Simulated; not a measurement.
# Fe6Ge2, a composed functional: a self-consistent calculation at fixed positions

Program: an electronic-structure code (development build), plane waves with its own PAW datasets. The cell matches entry 1001144 of the Crystallography Open Database, at 1.012 times its volume per atom.

## Input

Lengths are in Å, energies in eV and positions fractional. Keys for the starting density, mixing and convergence are left out.

```yaml
crystal:
  lattice:
    - [5.190456, 0.0, 0.0]
    - [-2.595228, 4.495071, 0.0]
    - [0.0, 0.0, 4.239525]
  atoms:
    - { symbol: Fe, position: [0.839, 0.678, 0.25] }
    - { symbol: Fe, position: [0.161, 0.839, 0.75] }
    - { symbol: Fe, position: [0.322, 0.161, 0.25] }
    - { symbol: Fe, position: [0.161, 0.322, 0.75] }
    - { symbol: Fe, position: [0.839, 0.161, 0.25] }
    - { symbol: Fe, position: [0.678, 0.839, 0.75] }
    - { symbol: Ge, position: [0.3333, 0.6667, 0.25] }
    - { symbol: Ge, position: [0.6666, 0.3333, 0.75] }
kpoints:
  mp_grid: { grid: [4, 4, 4], shift: [0.0, 0.0, 0.5] }
magnetization:
  spin_polarized: false
scf:
  occupations: { method: fermi_dirac }
  lower_state_search: "off"
hamiltonian:
  pseudopotentials: { kind: paw }
  xc: { exchange: r2scan, correlation: pbe }
basis:
  ecutwfc: 500
```

## Result

- Free energy: -35510.7070 eV per cell, -4438.8384 eV per atom (its zero depends on the PAW datasets)
- Energy extrapolated to zero smearing: -35510.3622 eV per cell
- Valence electrons: 124
- k-points at the start of the run: 14
- Spin: not polarised

Electrons near each atom are the smooth valence density's integral over a sphere (radii in Å: Fe 1.40, Ge 1.40). The spheres may overlap, only waves up to 11 Å⁻¹ are summed, and the values aren't ionic charges.

| Atom | Electrons |
|---|---|
| Fe 1 | 15.91 |
| Fe 2 | 15.91 |
| Fe 3 | 15.91 |
| Fe 4 | 15.91 |
| Fe 5 | 15.91 |
| Fe 6 | 15.91 |
| Ge 7 | 13.28 |
| Ge 8 | 13.28 |

Long-wave Fourier components of the smooth valence density, as its integral over the cell times exp(-iG·r), in electrons:

| h k l | d, Å | Re | Im |
|---|---|---|---|
| 0 1 0 | 4.495 | 5.48 | 0.00 |
| 1 0 0 | 4.495 | 5.48 | 0.00 |
| 1 -1 0 | 4.495 | 5.48 | 0.00 |
| 0 1 1 | 3.084 | -1.53 | 0.00 |
| 0 1 -1 | 3.084 | 1.53 | 0.00 |
| 1 0 1 | 3.084 | 1.53 | -0.01 |
| 1 0 -1 | 3.084 | -1.53 | 0.01 |
| 1 -1 1 | 3.084 | -1.53 | 0.01 |
| 1 -1 -1 | 3.084 | 1.53 | -0.01 |
| 1 1 0 | 2.595 | -2.92 | 0.01 |
| 1 -2 0 | 2.595 | -2.92 | 0.01 |
| 2 -1 0 | 2.595 | -2.92 | 0.01 |
| 0 2 0 | 2.248 | -35.8 | 0.00 |
| 2 0 0 | 2.248 | -35.8 | 0.00 |

This state isn't known to be the ground state.
